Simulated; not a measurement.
# Cd3LaBi2, revPBE: a self-consistent calculation at fixed positions

Program: an electronic-structure code (development build), plane waves with its own PAW datasets. The cell is a known structure type with other elements put in, at an estimated volume. It was generated, and needn't be a real material.

## Input

Lengths are in Å, energies in eV and positions fractional. Keys for the starting density, mixing and convergence are left out.

```yaml
crystal:
  lattice:
    - [5.022471, 0.0, 0.0]
    - [-2.511235, 4.349589, 0.0]
    - [0.0, 0.0, 7.968448]
  atoms:
    - { symbol: Cd, position: [0.3333, 0.6667, 0.643] }
    - { symbol: Cd, position: [0.6667, 0.3333, 0.357] }
    - { symbol: Cd, position: [0.0, 0.0, 0.5] }
    - { symbol: La, position: [0.0, 0.0, 0.0] }
    - { symbol: Bi, position: [0.3333, 0.6667, 0.24612] }
    - { symbol: Bi, position: [0.6667, 0.3333, 0.75388] }
kpoints:
  mp_grid: { grid: [4, 4, 3], shift: [0.0, 0.0, 0.5] }
magnetization:
  spin_polarized: false
scf:
  occupations: { method: gaussian, width: 0.0664 }
  lower_state_search: "off"
hamiltonian:
  pseudopotentials: { kind: paw }
  xc: revpbe
basis:
  ecutwfc: 420
```

## Result

- Free energy: -55854.2161 eV per cell, -9309.0360 eV per atom (its zero depends on the PAW datasets)
- Energy extrapolated to zero smearing: -55854.2102 eV per cell
- Valence electrons: 101
- k-points at the start of the run: 17
- Spin: not polarised

Electrons near each atom are the smooth valence density's integral over a sphere (radii in Å: Cd 1.40, La 1.40, Bi 1.40). The spheres may overlap, only waves up to 11 Å⁻¹ are summed, and the values aren't ionic charges.

| Atom | Electrons |
|---|---|
| Cd 1 | 18.71 |
| Cd 2 | 18.71 |
| Cd 3 | 18.71 |
| La 4 | 8.14 |
| Bi 5 | 12.92 |
| Bi 6 | 12.92 |

Long-wave Fourier components of the smooth valence density, as its integral over the cell times exp(-iG·r), in electrons:

| h k l | d, Å | Re | Im |
|---|---|---|---|
| 0 0 1 | 7.968 | -32.1 | 0.00 |
| 1 0 0 | 4.350 | -4.40 | 0.00 |
| 0 1 0 | 4.350 | -4.40 | 0.00 |
| 1 -1 0 | 4.350 | -4.43 | 0.00 |
| 0 0 2 | 3.984 | -5.82 | 0.00 |
| 1 0 1 | 3.818 | 3.23 | 0.00 |
| 1 0 -1 | 3.818 | -4.35 | 0.00 |
| 0 1 1 | 3.818 | -4.35 | 0.00 |
| 0 1 -1 | 3.818 | 3.23 | 0.00 |
| 1 -1 1 | 3.818 | -4.34 | 0.00 |
| 1 -1 -1 | 3.818 | 3.24 | 0.00 |
| 0 1 2 | 2.938 | 50.8 | 0.00 |
| 0 1 -2 | 2.938 | 4.74 | 0.00 |
| 1 0 2 | 2.938 | 4.74 | 0.00 |

This state isn't known to be the ground state.
